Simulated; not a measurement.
# FK, r2SCAN: a self-consistent calculation at fixed positions

Program: an electronic-structure code (development build), plane waves with its own PAW datasets. The system is an isolated atom, molecule or cluster in a periodic box.

## Input

Lengths are in Å, energies in eV and positions fractional. Keys for the starting density, mixing and convergence are left out.

```yaml
crystal:
  lattice:
    - [10.204557, 0.0, 0.0]
    - [0.0, 10.204557, 0.0]
    - [0.0, 0.0, 10.204557]
  atoms:
    - { symbol: F, position: [0.5, 0.5, 0.374616996], spin: 1.0 }
    - { symbol: K, position: [0.5, 0.5, 0.625383004], spin: 1.0 }
kpoints:
  mp_grid: { grid: [1, 1, 1], shift: [0.0, 0.0, 0.0] }
magnetization:
  spin_polarized: true
scf:
  occupations: { method: fermi_dirac }
hamiltonian:
  pseudopotentials: { kind: paw }
  xc: r2scan
basis:
  ecutwfc: 500
```

## Result

- Free energy: -2352.4991 eV per cell, -1176.2496 eV per atom (its zero depends on the PAW datasets)
- Energy extrapolated to zero smearing: -2352.4991 eV per cell
- Valence electrons: 16
- k-points at the start of the run: 1
- Spin: collinear, with every site's spin moment under 0.01 μB

Electrons near each atom are the smooth valence density's integral over a sphere (radii in Å: F 0.96, K 1.40). The spheres may overlap, only waves up to 11 Å⁻¹ are summed, and the values aren't ionic charges.

| Atom | Electrons |
|---|---|
| F 1 | 6.65 |
| K 2 | 7.79 |

Long-wave Fourier components of the smooth valence density, as its integral over the cell times exp(-iG·r), in electrons:

| h k l | d, Å | Re | Im |
|---|---|---|---|
| 0 0 1 | 10.205 | -10.9 | 0.13 |
| 0 1 0 | 10.205 | -15.4 | 0.00 |
| 1 0 0 | 10.205 | -15.4 | 0.00 |
| 0 1 1 | 7.216 | 10.5 | -0.09 |
| 0 1 -1 | 7.216 | 10.5 | 0.09 |
| 1 0 1 | 7.216 | 10.5 | -0.09 |
| 1 0 -1 | 7.216 | 10.5 | 0.09 |
| 1 1 0 | 7.216 | 14.8 | 0.00 |
| 1 -1 0 | 7.216 | 14.8 | 0.00 |
| 1 1 1 | 5.892 | -10.1 | 0.05 |
| 1 1 -1 | 5.892 | -10.1 | -0.05 |
| 1 -1 1 | 5.892 | -10.1 | 0.05 |
| 1 -1 -1 | 5.892 | -10.1 | -0.05 |
| 0 0 2 | 5.102 | -0.04 | 0.09 |

This state isn't known to be the ground state.
